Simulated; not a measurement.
# In2Na2O8, a composed functional: a self-consistent calculation at fixed positions

Program: an electronic-structure code (development build), plane waves with its own PAW datasets. The cell is disordered. It was generated, and needn't be a real material.

## Input

Lengths are in Å, energies in eV and positions fractional. Keys for the starting density, mixing and convergence are left out.

```yaml
crystal:
  lattice:
    - [5.615613, 0.693784, -0.228124]
    - [-0.960681, 5.319161, 0.208767]
    - [1.265966, 0.156441, 5.416777]
  atoms:
    - { symbol: In, position: [0.354641, 0.854175, 0.057442] }
    - { symbol: In, position: [0.665073, 0.647565, 0.572198] }
    - { symbol: Na, position: [0.195754, 0.354261, 0.863707] }
    - { symbol: Na, position: [0.959829, 0.145722, 0.412929] }
    - { symbol: O, position: [0.663142, 0.160827, 0.115213] }
    - { symbol: O, position: [0.407398, 0.076811, 0.412124] }
    - { symbol: O, position: [0.990786, 0.600507, 0.22826] }
    - { symbol: O, position: [0.789143, 0.830439, 0.12481] }
    - { symbol: O, position: [0.104114, 0.641116, 0.522206] }
    - { symbol: O, position: [0.545572, 0.088977, 0.693197] }
    - { symbol: O, position: [0.202665, 0.917707, 0.686228] }
    - { symbol: O, position: [0.361899, 0.418847, 0.400504] }
kpoints:
  mp_grid: { grid: [3, 4, 4], shift: [0.5, 0.5, 0.0] }
magnetization:
  spin_polarized: false
scf:
  occupations: { method: fermi_dirac }
  lower_state_search: "off"
hamiltonian:
  pseudopotentials: { kind: paw }
  xc: { exchange: b88, correlation: pbe }
basis:
  ecutwfc: 420
```

## Result

- Free energy: -18737.7491 eV per cell, -1561.4791 eV per atom (its zero depends on the PAW datasets)
- Energy extrapolated to zero smearing: -18737.6271 eV per cell
- Valence electrons: 92
- k-points at the start of the run: 24
- Spin: not polarised

Electrons near each atom are the smooth valence density's integral over a sphere (radii in Å: In 1.40, Na 1.40, O 0.95). The spheres may overlap, only waves up to 11 Å⁻¹ are summed, and the values aren't ionic charges.

| Atom | Electrons |
|---|---|
| In 1 | 11.23 |
| In 2 | 11.19 |
| Na 3 | 8.24 |
| Na 4 | 8.26 |
| O 5 | 5.30 |
| O 6 | 5.29 |
| O 7 | 5.40 |
| O 8 | 5.32 |
| O 9 | 5.32 |
| O 10 | 5.38 |
| O 11 | 5.36 |
| O 12 | 5.33 |

Long-wave Fourier components of the smooth valence density, as its integral over the cell times exp(-iG·r), in electrons:

| h k l | d, Å | Re | Im |
|---|---|---|---|
| 1 0 0 | 5.549 | -5.08 | -8.47 |
| 0 0 1 | 5.460 | -10.9 | -5.26 |
| 0 1 0 | 5.397 | 7.17 | 6.50 |
| 1 0 1 | 4.329 | 4.02 | -8.34 |
| 1 -1 0 | 3.997 | -5.73 | 0.10 |
| 0 1 1 | 3.910 | 7.23 | 0.30 |
| 0 1 -1 | 3.770 | 5.11 | 3.32 |
| 1 1 0 | 3.752 | -11.4 | 1.16 |
| 1 0 -1 | 3.565 | -8.98 | 1.51 |
| 1 -1 1 | 3.411 | -9.34 | 9.28 |
| 1 1 1 | 3.344 | 3.07 | -0.72 |
| 1 -1 -1 | 3.067 | -11.8 | 0.62 |
| 1 1 -1 | 2.890 | -7.63 | 5.27 |
| 2 0 0 | 2.774 | -3.88 | -2.35 |

This state isn't known to be the ground state.
